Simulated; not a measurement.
# Os2GeSiSm, PBE +U with spin-orbit coupling: a self-consistent calculation at fixed positions

Program: an electronic-structure code (development build), plane waves with its own PAW datasets. The cell is a crystal's, with a point defect. It was generated, and needn't be a real material.

## Input

Lengths are in Å, energies in eV and positions fractional. Keys for the starting density, mixing and convergence are left out.

```yaml
crystal:
  lattice:
    - [0.009042, 4.327446, 0.020233]
    - [4.3561, 0.009042, -0.053886]
    - [2.24629, 2.144319, -4.987051]
  atoms:
    - { symbol: Os, position: [0.73465, 0.245677, 0.503341] }
    - { symbol: Os, position: [0.256201, 0.759955, 0.484316] }
    - { symbol: Ge, position: [0.383592, 0.38073, 0.252503] }
    - { symbol: Si, position: [0.626682, 0.62887, 0.750393] }
    - { symbol: Sm, position: [0.001096, 0.025698, 0.991046] }
kpoints:
  mp_grid: { grid: [5, 5, 4], shift: [0.0, 0.5, 0.5] }
magnetization:
  noncollinear: true
  spin_orbit: true
scf:
  occupations: { method: fermi_dirac }
hamiltonian:
  pseudopotentials: { kind: paw_fr }
  xc: pbe
  hubbard:
    projectors: all-electron-ortho-atomic
    sites: [{ species: Os, l: d, u_eff: 7.42 }]
basis:
  ecutwfc: 420
```

## Result

- Free energy: -35996.1827 eV per cell, -7199.2365 eV per atom (its zero depends on the PAW datasets)
- Energy extrapolated to zero smearing: -35995.9994 eV per cell
- Valence electrons: 66
- k-points at the start of the run: 50
- Spin: spinor wavefunctions, with every site's spin moment under 0.01 μB

Electrons near each atom are the smooth valence density's integral over a sphere (radii in Å: Os 1.40, Ge 1.40, Si 1.40, Sm 1.40). The spheres may overlap, only waves up to 11 Å⁻¹ are summed, and the values aren't ionic charges.

| Atom | Electrons |
|---|---|
| Os 1 | 14.99 |
| Os 2 | 14.99 |
| Ge 3 | 13.46 |
| Si 4 | 3.64 |
| Sm 5 | 13.60 |

Eigenvalues of the Hubbard occupation matrices (spin and orbital together):

- Os 1 5d: 0.27 0.27 0.78 0.78 0.82 0.82 0.87 0.87 0.89 0.89
- Os 2 5d: 0.26 0.26 0.78 0.78 0.82 0.82 0.87 0.87 0.89 0.89

Long-wave Fourier components of the smooth valence density, as its integral over the cell times exp(-iG·r), in electrons:

| h k l | d, Å | Re | Im |
|---|---|---|---|
| 0 0 1 | 4.969 | -13.7 | -9.73 |
| 0 1 1 | 4.026 | 2.35 | 5.75 |
| 1 0 0 | 3.981 | -0.32 | -6.13 |
| 1 0 1 | 3.954 | 2.35 | 7.54 |
| 0 1 0 | 3.952 | 2.30 | -7.91 |
| 1 1 1 | 3.076 | 0.87 | -3.03 |
| 1 -1 0 | 3.063 | 0.86 | 0.33 |
| 0 1 2 | 2.669 | 13.7 | 5.00 |
| 1 0 -1 | 2.643 | 16.1 | -6.59 |
| 1 -1 -1 | 2.636 | 23.3 | 9.13 |
| 1 1 2 | 2.629 | 22.1 | -7.20 |
| 1 0 2 | 2.618 | 15.4 | 6.13 |
| 0 1 -1 | 2.605 | 12.2 | -7.46 |
| 1 1 0 | 2.603 | 23.5 | 7.14 |

A later search on this cell and these settings reached a lower state, so the state above isn't the ground state. An open f shell has many self-consistent states, and a run often ends in a higher one.
